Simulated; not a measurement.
# RuRb2Cl6, r2SCAN: a self-consistent calculation at fixed positions

Program: an electronic-structure code (development build), plane waves with its own PAW datasets. The cell is a known structure type with other elements put in, at an estimated volume. It was generated, and needn't be a real material.

## Input

Lengths are in Å, energies in eV and positions fractional. Keys for the starting density, mixing and convergence are left out.

```yaml
crystal:
  lattice:
    - [0.0, 5.10279938, 5.10279938]
    - [5.10279938, 0.0, 5.10279938]
    - [5.10279938, 5.10279938, 0.0]
  symmetry: { detect: false, time_reversal: true }
  atoms:
    - { symbol: Ru, position: [0.0, 0.0, 0.0], spin: 2.0 }
    - { symbol: Rb, position: [0.25, 0.25, 0.25] }
    - { symbol: Rb, position: [0.75, 0.75, 0.75] }
    - { symbol: Cl, position: [0.771635274, 0.228364726, 0.228364726] }
    - { symbol: Cl, position: [0.228364726, 0.771635274, 0.771635274] }
    - { symbol: Cl, position: [0.228364726, 0.771635274, 0.228364726] }
    - { symbol: Cl, position: [0.771635274, 0.228364726, 0.771635274] }
    - { symbol: Cl, position: [0.228364726, 0.228364726, 0.771635274] }
    - { symbol: Cl, position: [0.771635274, 0.771635274, 0.228364726] }
kpoints:
  mp_grid: { grid: [3, 3, 3], shift: [0.0, 0.0, 0.0] }
magnetization:
  spin_polarized: true
scf:
  occupations: { method: fermi_dirac }
hamiltonian:
  pseudopotentials: { kind: paw }
  xc: r2scan
basis:
  ecutwfc: 500
```

## Result

- Free energy: -18961.3920 eV per cell, -2106.8213 eV per atom (its zero depends on the PAW datasets)
- Energy extrapolated to zero smearing: -18961.3532 eV per cell
- Valence electrons: 76
- k-points at the start of the run: 14
- Spin: collinear
- Total spin moment of the cell: about 2.0 μB

Electrons near each atom are the smooth valence density's integral over a sphere (radii in Å: Ru 1.40, Rb 1.40, Cl 1.28). The spheres may overlap, only waves up to 11 Å⁻¹ are summed, and the values aren't ionic charges. The spin moments are the program's own, from other spheres that don't overlap.

| Atom | Electrons | Spin moment, μB |
|---|---|---|
| Ru 1 | 15.13 | 1.35 |
| Rb 2 | 7.43 | 0.00 |
| Rb 3 | 7.43 | 0.00 |
| Cl 4 | 6.24 | 0.05 |
| Cl 5 | 6.24 | 0.05 |
| Cl 6 | 6.24 | 0.05 |
| Cl 7 | 6.24 | 0.05 |
| Cl 8 | 6.24 | 0.05 |
| Cl 9 | 6.24 | 0.05 |

Long-wave Fourier components of the smooth valence density, as its integral over the cell times exp(-iG·r), in electrons:

| h k l | d, Å | Re | Im |
|---|---|---|---|
| 1 1 1 | 5.892 | 18.4 | 0.00 |
| 0 0 1 | 5.892 | 18.4 | 0.00 |
| 0 1 0 | 5.892 | 18.4 | 0.00 |
| 1 0 0 | 5.892 | 18.4 | 0.00 |
| 0 1 1 | 5.103 | 11.4 | 0.00 |
| 1 0 1 | 5.103 | 11.4 | 0.00 |
| 1 1 0 | 5.103 | 11.4 | 0.00 |
| 0 1 -1 | 3.608 | 12.9 | 0.00 |
| 1 0 -1 | 3.608 | 12.9 | 0.00 |
| 1 1 2 | 3.608 | 12.9 | 0.00 |
| 1 2 1 | 3.608 | 12.9 | 0.00 |
| 1 -1 0 | 3.608 | 12.9 | 0.00 |
| 2 1 1 | 3.608 | 12.9 | 0.00 |
| 0 1 2 | 3.077 | 8.73 | 0.00 |

This state isn't known to be the ground state.
